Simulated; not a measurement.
# Sn2P2Pt4, PBE: a self-consistent calculation at fixed positions

Program: an electronic-structure code (development build), plane waves with its own PAW datasets. The cell is a known structure type with other elements put in, at an estimated volume. It was generated, and needn't be a real material.

## Input

Lengths are in Å, energies in eV and positions fractional. Keys for the starting density, mixing and convergence are left out.

```yaml
crystal:
  lattice:
    - [2.206041, 3.820973, 0.0]
    - [-2.206041, 3.820973, 0.0]
    - [0.0, 0.0, 8.768254]
  atoms:
    - { symbol: Sn, position: [0.0, 0.0, 0.0] }
    - { symbol: Sn, position: [0.0, 0.0, 0.5] }
    - { symbol: P, position: [0.3333, 0.3334, 0.25] }
    - { symbol: P, position: [0.6666, 0.6667, 0.75] }
    - { symbol: Pt, position: [0.3333, 0.3334, 0.59] }
    - { symbol: Pt, position: [0.6666, 0.6667, 0.09] }
    - { symbol: Pt, position: [0.3333, 0.3334, 0.91] }
    - { symbol: Pt, position: [0.6667, 0.6667, 0.41] }
kpoints:
  mp_grid: { grid: [5, 5, 2], shift: [0.0, 0.0, 0.0] }
magnetization:
  spin_polarized: false
scf:
  occupations: { method: fermi_dirac, width: 0.1269 }
  lower_state_search: "off"
hamiltonian:
  pseudopotentials: { kind: paw }
  xc: pbe
basis:
  ecutwfc: 420
```

## Result

- Free energy: -63651.7202 eV per cell, -7956.4650 eV per atom (its zero depends on the PAW datasets)
- Energy extrapolated to zero smearing: -63651.6213 eV per cell
- Valence electrons: 110
- k-points at the start of the run: 26
- Spin: not polarised

Electrons near each atom are the smooth valence density's integral over a sphere (radii in Å: Sn 1.40, P 1.39, Pt 1.40). The spheres may overlap, only waves up to 11 Å⁻¹ are summed, and the values aren't ionic charges.

| Atom | Electrons |
|---|---|
| Sn 1 | 12.46 |
| Sn 2 | 12.46 |
| P 3 | 4.08 |
| P 4 | 4.08 |
| Pt 5 | 17.01 |
| Pt 6 | 17.01 |
| Pt 7 | 17.01 |
| Pt 8 | 17.01 |

Long-wave Fourier components of the smooth valence density, as its integral over the cell times exp(-iG·r), in electrons:

| h k l | d, Å | Re | Im |
|---|---|---|---|
| 0 0 2 | 4.384 | 38.8 | 0.00 |
| 0 1 0 | 3.821 | -9.33 | 0.01 |
| 1 0 0 | 3.821 | -9.33 | 0.00 |
| 1 1 0 | 3.821 | -9.33 | 0.00 |
| 0 1 1 | 3.503 | 19.0 | -0.01 |
| 0 1 -1 | 3.503 | -19.0 | 0.01 |
| 1 0 1 | 3.503 | 18.9 | 0.00 |
| 1 0 -1 | 3.503 | -19.0 | -0.01 |
| 1 1 1 | 3.503 | -18.9 | 0.00 |
| 1 1 -1 | 3.503 | 19.0 | -0.01 |
| 0 1 2 | 2.881 | 8.30 | 0.00 |
| 0 1 -2 | 2.881 | 8.30 | 0.00 |
| 1 0 2 | 2.881 | 8.30 | 0.00 |
| 1 0 -2 | 2.881 | 8.30 | -0.01 |

This state isn't known to be the ground state.
